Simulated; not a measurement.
# SnRb2I6, r2SCAN: a self-consistent calculation at fixed positions

Program: an electronic-structure code (development build), plane waves with its own PAW datasets. The cell is disordered. It was generated, and needn't be a real material.

## Input

Lengths are in Å, energies in eV and positions fractional. Keys for the starting density, mixing and convergence are left out.

```yaml
crystal:
  lattice:
    - [6.705184, -0.239953, -0.732481]
    - [-1.282963, 7.773636, 1.72115]
    - [0.968717, 0.409492, 7.919882]
  atoms:
    - { symbol: Sn, position: [0.953197, 0.720958, 0.414682] }
    - { symbol: Rb, position: [0.631509, 0.448461, 0.962167] }
    - { symbol: Rb, position: [0.376598, 0.936529, 0.78242] }
    - { symbol: I, position: [0.870602, 0.909735, 0.012908] }
    - { symbol: I, position: [0.924899, 0.129735, 0.600762] }
    - { symbol: I, position: [0.481079, 0.493583, 0.430766] }
    - { symbol: I, position: [0.138945, 0.472973, 0.736737] }
    - { symbol: I, position: [0.196412, 0.131235, 0.259178] }
    - { symbol: I, position: [0.612192, 0.976001, 0.329537] }
kpoints:
  mp_grid: { grid: [3, 3, 3], shift: [0.5, 0.5, 0.0] }
magnetization:
  spin_polarized: false
scf:
  occupations: { method: cold, width: 0.2921 }
  lower_state_search: "off"
hamiltonian:
  pseudopotentials: { kind: paw }
  xc: r2scan
basis:
  ecutwfc: 500
```

## Result

- Free energy: -57766.8143 eV per cell, -6418.5349 eV per atom (its zero depends on the PAW datasets)
- Energy extrapolated to zero smearing: -57766.8341 eV per cell
- Valence electrons: 134
- k-points at the start of the run: 14
- Spin: not polarised

Electrons near each atom are the smooth valence density's integral over a sphere (radii in Å: Sn 1.40, Rb 1.40, I 1.40). The spheres may overlap, only waves up to 11 Å⁻¹ are summed, and the values aren't ionic charges.

| Atom | Electrons |
|---|---|
| Sn 1 | 11.87 |
| Rb 2 | 7.43 |
| Rb 3 | 7.44 |
| I 4 | 15.08 |
| I 5 | 15.01 |
| I 6 | 15.07 |
| I 7 | 15.10 |
| I 8 | 15.06 |
| I 9 | 15.03 |

Long-wave Fourier components of the smooth valence density, as the integral over the cell of the density times exp(-iG·r), in electrons:

| h k l | d, Å | Re | Im |
|---|---|---|---|
| 0 0 1 | 7.735 | -22.6 | -9.44 |
| 0 1 0 | 7.625 | 16.2 | -2.49 |
| 1 0 0 | 6.576 | 13.4 | 3.74 |
| 0 1 1 | 6.270 | 12.1 | -15.0 |
| 1 -1 0 | 5.647 | 26.8 | 16.0 |
| 1 0 1 | 5.184 | 8.96 | 20.1 |
| 1 -1 -1 | 4.867 | 19.4 | 11.4 |
| 0 1 -1 | 4.857 | 3.76 | 23.9 |
| 1 0 -1 | 4.853 | -4.50 | -10.3 |
| 1 1 0 | 4.504 | -1.32 | 15.3 |
| 1 -1 1 | 4.306 | -14.1 | -30.6 |
| 1 1 1 | 4.268 | -2.91 | 8.17 |
| 0 0 2 | 3.868 | -2.62 | 18.5 |
| 0 1 2 | 3.861 | -24.3 | 6.63 |

This state isn't known to be the ground state.
